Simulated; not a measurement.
# S6, r2SCAN: a self-consistent calculation at fixed positions

Program: an electronic-structure code (development build), plane waves with its own PAW datasets. The cell is strained, with displaced atoms. It was generated, and needn't be a real material.

## Input

Lengths are in Å, energies in eV and positions fractional. Keys for the starting density, mixing and convergence are left out.

```yaml
crystal:
  lattice:
    - [5.513118, 3.171504, 1.591947]
    - [-5.311442, 2.895695, 1.431055]
    - [-0.13802, -5.94688, 1.248129]
  atoms:
    - { symbol: S, position: [0.259553, 0.19731, 0.94056] }
    - { symbol: S, position: [0.819932, 0.185869, 0.084524] }
    - { symbol: S, position: [0.110418, 0.87524, 0.210173] }
    - { symbol: S, position: [0.734112, 0.893035, 0.085608] }
    - { symbol: S, position: [0.090123, 0.770385, 0.874609] }
    - { symbol: S, position: [0.859596, 0.102854, 0.757978] }
kpoints:
  mp_grid: { grid: [5, 5, 5], shift: [0.0, 0.0, 0.5] }
magnetization:
  spin_polarized: false
scf:
  occupations: { method: cold, width: 0.0864 }
  lower_state_search: "off"
hamiltonian:
  pseudopotentials: { kind: paw }
  xc: r2scan
total_charge: -1
basis:
  ecutwfc: 500
```

## Result

- Free energy: -5425.7281 eV per cell, -904.2880 eV per atom (its zero depends on the PAW datasets)
- Energy extrapolated to zero smearing: -5425.7287 eV per cell
- Valence electrons: 37
- k-points at the start of the run: 63
- Spin: not polarised

Electrons near each atom are the smooth valence density's integral over a sphere (radii in Å: S 1.32). The spheres may overlap, only waves up to 11 Å⁻¹ are summed, and the values aren't ionic charges.

| Atom | Electrons |
|---|---|
| S 1 | 5.60 |
| S 2 | 6.40 |
| S 3 | 5.86 |
| S 4 | 6.21 |
| S 5 | 5.91 |
| S 6 | 5.77 |

Long-wave Fourier components of the smooth valence density, as its integral over the cell times exp(-iG·r), in electrons:

| h k l | d, Å | Re | Im |
|---|---|---|---|
| 1 -1 0 | 5.405 | 2.34 | 1.42 |
| 1 0 -1 | 5.345 | 3.32 | -0.38 |
| 0 1 -1 | 5.120 | 3.71 | -0.01 |
| 1 0 0 | 3.970 | 9.11 | 1.87 |
| 0 1 0 | 3.866 | 11.2 | -0.49 |
| 0 0 1 | 3.769 | 12.6 | 0.26 |
| 1 1 -1 | 3.180 | 0.96 | 2.73 |
| 2 -1 -1 | 3.157 | -5.86 | -3.57 |
| 1 -1 1 | 3.096 | 0.21 | 0.71 |
| 1 -1 -1 | 3.087 | 2.15 | 0.34 |
| 1 -2 1 | 3.018 | -5.90 | 1.07 |
| 1 1 -2 | 2.987 | -6.33 | 1.18 |
| 2 0 -1 | 2.811 | -2.11 | -1.43 |
| 2 -1 0 | 2.790 | -10.2 | -3.16 |

This state isn't known to be the ground state.
